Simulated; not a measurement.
# Ir2Li4P4, PBE: a self-consistent calculation at fixed positions

Program: an electronic-structure code (development build), plane waves with its own PAW datasets. The cell is a known structure type with other elements put in, at an estimated volume. It was generated, and needn't be a real material.

## Input

Lengths are in Å, energies in eV and positions fractional. Keys for the starting density, mixing and convergence are left out.

```yaml
crystal:
  lattice:
    - [2.87071202, 0.0, 0.0]
    - [1.43535601, -5.16117462, 0.0]
    - [0.0, 0.0, -8.4288993]
  atoms:
    - { symbol: Ir, position: [0.1219, 0.7562, 0.0], spin: 1.0 }
    - { symbol: Ir, position: [0.8781, 0.2438, 0.5], spin: 1.0 }
    - { symbol: Li, position: [0.3944, 0.2112, 0.1526] }
    - { symbol: Li, position: [0.6056, 0.7888, 0.6526] }
    - { symbol: Li, position: [0.1479, 0.7042, 0.3306] }
    - { symbol: Li, position: [0.8521, 0.2958, 0.8306] }
    - { symbol: P, position: [0.4799, 0.0402, 0.4099] }
    - { symbol: P, position: [0.5201, 0.9598, 0.9099] }
    - { symbol: P, position: [0.2795, 0.441, 0.5922] }
    - { symbol: P, position: [0.7205, 0.559, 0.0922] }
kpoints:
  mp_grid: { grid: [6, 4, 2], shift: [0.5, 0.0, 0.5] }
magnetization:
  spin_polarized: true
scf:
  occupations: { method: fermi_dirac }
hamiltonian:
  pseudopotentials: { kind: paw }
  xc: pbe
basis:
  ecutwfc: 420
```

## Result

- Free energy: -27697.1803 eV per cell, -2769.7180 eV per atom (its zero depends on the PAW datasets)
- Energy extrapolated to zero smearing: -27697.1343 eV per cell
- Valence electrons: 66
- k-points at the start of the run: 12
- Spin: collinear, with every site's spin moment under 0.01 μB

Electrons near each atom are the smooth valence density's integral over a sphere (radii in Å: Ir 1.40, Li 1.40, P 1.39). The spheres may overlap, only waves up to 11 Å⁻¹ are summed, and the values aren't ionic charges.

| Atom | Electrons |
|---|---|
| Ir 1 | 18.06 |
| Ir 2 | 18.06 |
| Li 3 | 3.21 |
| Li 4 | 3.21 |
| Li 5 | 3.16 |
| Li 6 | 3.16 |
| P 7 | 6.82 |
| P 8 | 6.82 |
| P 9 | 6.90 |
| P 10 | 6.90 |

Long-wave Fourier components of the smooth valence density, as its integral over the cell times exp(-iG·r), in electrons:

| h k l | d, Å | Re | Im |
|---|---|---|---|
| 0 1 0 | 5.161 | 1.17 | 0.00 |
| 0 1 1 | 4.402 | 0.64 | 24.7 |
| 0 1 -1 | 4.402 | -0.64 | 24.7 |
| 0 0 2 | 4.214 | 26.7 | -0.49 |
| 0 1 2 | 3.264 | 1.25 | 5.56 |
| 0 1 -2 | 3.264 | 1.25 | -5.56 |
| 1 0 0 | 2.766 | 8.96 | 0.00 |
| 1 1 0 | 2.766 | 8.95 | 0.00 |
| 1 0 1 | 2.628 | -2.78 | -9.49 |
| 1 0 -1 | 2.628 | 2.78 | -9.49 |
| 1 1 1 | 2.628 | 2.79 | 9.48 |
| 1 1 -1 | 2.628 | -2.79 | 9.48 |
| 0 2 0 | 2.581 | -19.1 | 0.00 |
| 0 1 3 | 2.468 | -0.75 | 22.2 |

This state isn't known to be the ground state.
